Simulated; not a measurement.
# F12Cd2Sn2, PBE: a self-consistent calculation at fixed positions

Program: an electronic-structure code (development build), plane waves with its own PAW datasets. The cell is a slab in vacuum. It was generated, and needn't be a real material.

## Input

Lengths are in Å, energies in eV and positions fractional. Keys for the starting density, mixing and convergence are left out.

```yaml
crystal:
  lattice:
    - [5.47134, 0.0, 0.0]
    - [0.089404, -5.581593, 0.0]
    - [0.0, 0.0, 24.12498668]
  atoms:
    - { symbol: F, position: [0.941013, 0.806874, 0.49070174] }
    - { symbol: F, position: [0.428468, 0.363671, 0.6476682] }
    - { symbol: F, position: [0.979131, 0.190687, 0.3523318] }
    - { symbol: F, position: [0.4431, 0.747377, 0.52347097] }
    - { symbol: F, position: [0.596671, 0.969408, 0.41519818] }
    - { symbol: F, position: [0.07898, 0.581914, 0.57714639] }
    - { symbol: F, position: [0.387099, 0.526346, 0.40780742] }
    - { symbol: F, position: [0.825711, 0.085472, 0.57000281] }
    - { symbol: F, position: [0.855174, 0.645853, 0.37561203] }
    - { symbol: F, position: [0.365823, 0.191005, 0.53940574] }
    - { symbol: F, position: [0.763471, 0.401431, 0.47035588] }
    - { symbol: F, position: [0.218661, 0.855058, 0.64723901] }
    - { symbol: Cd, position: [0.143393, 0.215247, 0.45368355] }
    - { symbol: Cd, position: [0.626257, 0.715, 0.61720386] }
    - { symbol: Sn, position: [0.700718, 0.726167, 0.43903476] }
    - { symbol: Sn, position: [0.14125, 0.244845, 0.60466842] }
kpoints:
  mp_grid: { grid: [4, 3, 1], shift: [0.5, 0.5, 0.0] }
magnetization:
  spin_polarized: false
scf:
  occupations: { method: fermi_dirac }
  lower_state_search: "off"
hamiltonian:
  pseudopotentials: { kind: paw }
  xc: pbe
efield:
  axis: 3
  dipole_correction: true
basis:
  ecutwfc: 420
```

## Result

- Free energy: -38249.7263 eV per cell, -2390.6079 eV per atom (its zero depends on the PAW datasets)
- Energy extrapolated to zero smearing: -38249.6050 eV per cell
- Valence electrons: 152
- k-points at the start of the run: 6
- Spin: not polarised

Electrons near each atom are the smooth valence density's integral over a sphere (radii in Å: F 0.96, Cd 1.40, Sn 1.40). The spheres may overlap, only waves up to 11 Å⁻¹ are summed, and the values aren't ionic charges.

| Atom | Electrons |
|---|---|
| F 1 | 6.75 |
| F 2 | 6.68 |
| F 3 | 6.39 |
| F 4 | 6.59 |
| F 5 | 7.03 |
| F 6 | 6.63 |
| F 7 | 6.62 |
| F 8 | 6.60 |
| F 9 | 6.75 |
| F 10 | 6.66 |
| F 11 | 6.71 |
| F 12 | 6.58 |
| Cd 13 | 18.23 |
| Cd 14 | 18.26 |
| Sn 15 | 14.38 |
| Sn 16 | 12.29 |

Long-wave Fourier components of the smooth valence density, as its integral over the cell times exp(-iG·r), in electrons:

| h k l | d, Å | Re | Im |
|---|---|---|---|
| 0 0 1 | 24.125 | -127 | 11.3 |
| 0 0 2 | 12.062 | 65.6 | -12.5 |
| 0 0 3 | 8.042 | -2.05 | 1.11 |
| 0 0 4 | 6.031 | -34.4 | 16.5 |
| 0 1 0 | 5.582 | -4.27 | 4.40 |
| 1 0 0 | 5.471 | 2.60 | 1.27 |
| 0 1 1 | 5.438 | -2.42 | -3.35 |
| 0 1 -1 | 5.438 | 7.94 | -2.39 |
| 1 0 1 | 5.335 | 7.56 | -12.0 |
| 1 0 -1 | 5.335 | -13.4 | 8.58 |
| 0 1 2 | 5.066 | 7.09 | -1.30 |
| 0 1 -2 | 5.066 | -4.95 | -1.09 |
| 1 0 2 | 4.982 | -10.2 | 13.5 |
| 1 0 -2 | 4.982 | 17.8 | -9.67 |

This state isn't known to be the ground state.
